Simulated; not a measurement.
# Lu2N6C3, PBE: a self-consistent calculation at fixed positions

Program: an electronic-structure code (development build), plane waves with its own PAW datasets. The cell is strained, with displaced atoms. It was generated, and needn't be a real material.

## Input

Lengths are in Å, energies in eV and positions fractional. Keys for the starting density, mixing and convergence are left out.

```yaml
crystal:
  lattice:
    - [3.079482, 1.779085, 4.803619]
    - [-3.08256, 1.77954, 4.805424]
    - [-0.001145, -3.555623, 4.803414]
  atoms:
    - { symbol: Lu, position: [0.171379, 0.156023, 0.185354] }
    - { symbol: Lu, position: [0.831152, 0.826636, 0.839337] }
    - { symbol: "N", position: [0.826723, 0.402009, 0.996827] }
    - { symbol: "N", position: [0.994276, 0.820715, 0.419696] }
    - { symbol: "N", position: [0.415934, 0.000314, 0.819421] }
    - { symbol: "N", position: [0.97304, 0.598477, 0.176599] }
    - { symbol: "N", position: [0.605173, 0.149481, 0.003331] }
    - { symbol: "N", position: [0.182834, 0.969731, 0.599185] }
    - { symbol: C, position: [0.288601, 0.002111, 0.715639] }
    - { symbol: C, position: [0.720465, 0.293388, 0.984274] }
    - { symbol: C, position: [0.998378, 0.710935, 0.292152] }
kpoints:
  mp_grid: { grid: [4, 4, 4], shift: [0.5, 0.0, 0.5] }
magnetization:
  spin_polarized: false
scf:
  occupations: { method: fermi_dirac }
  lower_state_search: "off"
hamiltonian:
  pseudopotentials: { kind: paw }
  xc: pbe
total_charge: 1
basis:
  ecutwfc: 420
```

## Result

- Free energy: -32534.1192 eV per cell, -2957.6472 eV per atom (its zero depends on the PAW datasets)
- Energy extrapolated to zero smearing: -32534.0333 eV per cell
- Valence electrons: 91
- k-points at the start of the run: 32
- Spin: not polarised

Electrons near each atom are the smooth valence density's integral over a sphere (radii in Å: Lu 1.40, N 1.02, C 1.06). The spheres may overlap, only waves up to 11 Å⁻¹ are summed, and the values aren't ionic charges.

| Atom | Electrons |
|---|---|
| Lu 1 | 23.00 |
| Lu 2 | 23.26 |
| N 3 | 5.53 |
| N 4 | 5.42 |
| N 5 | 5.45 |
| N 6 | 5.32 |
| N 7 | 5.29 |
| N 8 | 5.33 |
| C 9 | 5.28 |
| C 10 | 5.36 |
| C 11 | 5.18 |

Long-wave Fourier components of the smooth valence density, as its integral over the cell times exp(-iG·r), in electrons:

| h k l | d, Å | Re | Im |
|---|---|---|---|
| 0 1 0 | 5.006 | 29.2 | 2.48 |
| 1 0 0 | 5.003 | 27.5 | 1.23 |
| 0 0 1 | 5.003 | 26.4 | -0.66 |
| 1 1 1 | 4.804 | -31.1 | 1.32 |
| 0 1 1 | 4.289 | -21.5 | 0.02 |
| 1 1 0 | 4.289 | -21.8 | -0.97 |
| 1 0 1 | 4.287 | -22.1 | 2.64 |
| 1 -1 0 | 3.081 | 22.3 | -20.9 |
| 0 1 -1 | 3.080 | 23.7 | -15.0 |
| 1 0 -1 | 3.080 | 22.9 | 21.7 |
| 1 2 1 | 2.987 | -13.6 | -0.16 |
| 2 1 1 | 2.986 | -11.9 | 1.06 |
| 1 1 2 | 2.985 | -10.1 | 2.32 |
| 1 -1 -1 | 2.623 | 4.59 | 2.11 |

This state isn't known to be the ground state.
